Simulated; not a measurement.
# DyP, r2SCAN +U: a self-consistent calculation at fixed positions

Program: an electronic-structure code (development build), plane waves with its own PAW datasets. The cell is a known structure type with other elements put in, at an estimated volume. It was generated, and needn't be a real material.

## Input

Lengths are in Å, energies in eV and positions fractional. Keys for the starting density, mixing and convergence are left out.

```yaml
crystal:
  lattice:
    - [0.0, 2.8750688, 2.8750688]
    - [2.8750688, 0.0, 2.8750688]
    - [2.8750688, 2.8750688, 0.0]
  atoms:
    - { symbol: Dy, position: [0.0, 0.0, 0.0], spin: 5.0 }
    - { symbol: P, position: [0.5, 0.5, 0.5] }
kpoints:
  mp_grid: { grid: [5, 5, 5], shift: [0.0, 0.0, 0.0] }
magnetization:
  spin_polarized: true
scf:
  occupations: { method: fermi_dirac, width: 0.0151 }
hamiltonian:
  pseudopotentials: { kind: paw }
  xc: r2scan
  hubbard:
    projectors: all-electron-ortho-atomic
    sites: [{ species: Dy, l: f, u_eff: 5.11 }]
basis:
  ecutwfc: 500
```

## Result

- Free energy: -11380.6661 eV per cell, -5690.3331 eV per atom (its zero depends on the PAW datasets)
- Energy extrapolated to zero smearing: -11380.6661 eV per cell
- Valence electrons: 25
- k-points at the start of the run: 63 (the crystal's symmetry wasn't imposed)
- Spin: collinear
- Total spin moment of the cell: about 5.0 μB

Electrons near each atom are the smooth valence density's integral over a sphere (radii in Å: Dy 1.40, P 1.39). The spheres may overlap, only waves up to 11 Å⁻¹ are summed, and the values aren't ionic charges. The spin moments are the program's own, from other spheres that don't overlap.

| Atom | Electrons | Spin moment, μB |
|---|---|---|
| Dy 1 | 17.64 | 5.04 |
| P 2 | 4.61 | -0.07 |

Eigenvalues of the Hubbard occupation matrices (spin up; spin down):

- Dy 1 4f: 1.00 1.00 1.00 1.00 1.00 1.00 1.00; 0.00 0.00 0.00 0.01 0.01 1.00 1.00

Long-wave Fourier components of the smooth valence density, as its integral over the cell times exp(-iG·r), in electrons:

| h k l | d, Å | Re | Im |
|---|---|---|---|
| 0 0 1 | 3.320 | 11.1 | 0.00 |
| 0 1 0 | 3.320 | 11.1 | 0.00 |
| 1 0 0 | 3.320 | 11.1 | 0.00 |
| 1 1 1 | 3.320 | 11.1 | 0.00 |
| 0 1 1 | 2.875 | 13.7 | 0.00 |
| 1 0 1 | 2.875 | 13.7 | 0.00 |
| 1 1 0 | 2.875 | 13.7 | 0.00 |
| 1 2 1 | 2.033 | 9.01 | 0.00 |
| 2 1 1 | 2.033 | 8.99 | 0.00 |
| 0 1 -1 | 2.033 | 9.01 | 0.00 |
| 1 0 -1 | 2.033 | 8.99 | 0.00 |
| 1 1 2 | 2.033 | 8.99 | 0.00 |
| 1 -1 0 | 2.033 | 9.01 | 0.00 |
| 1 1 -1 | 1.734 | 7.08 | 0.00 |

This state isn't known to be the ground state. An open f shell has many self-consistent states, and a run often ends in a higher one.
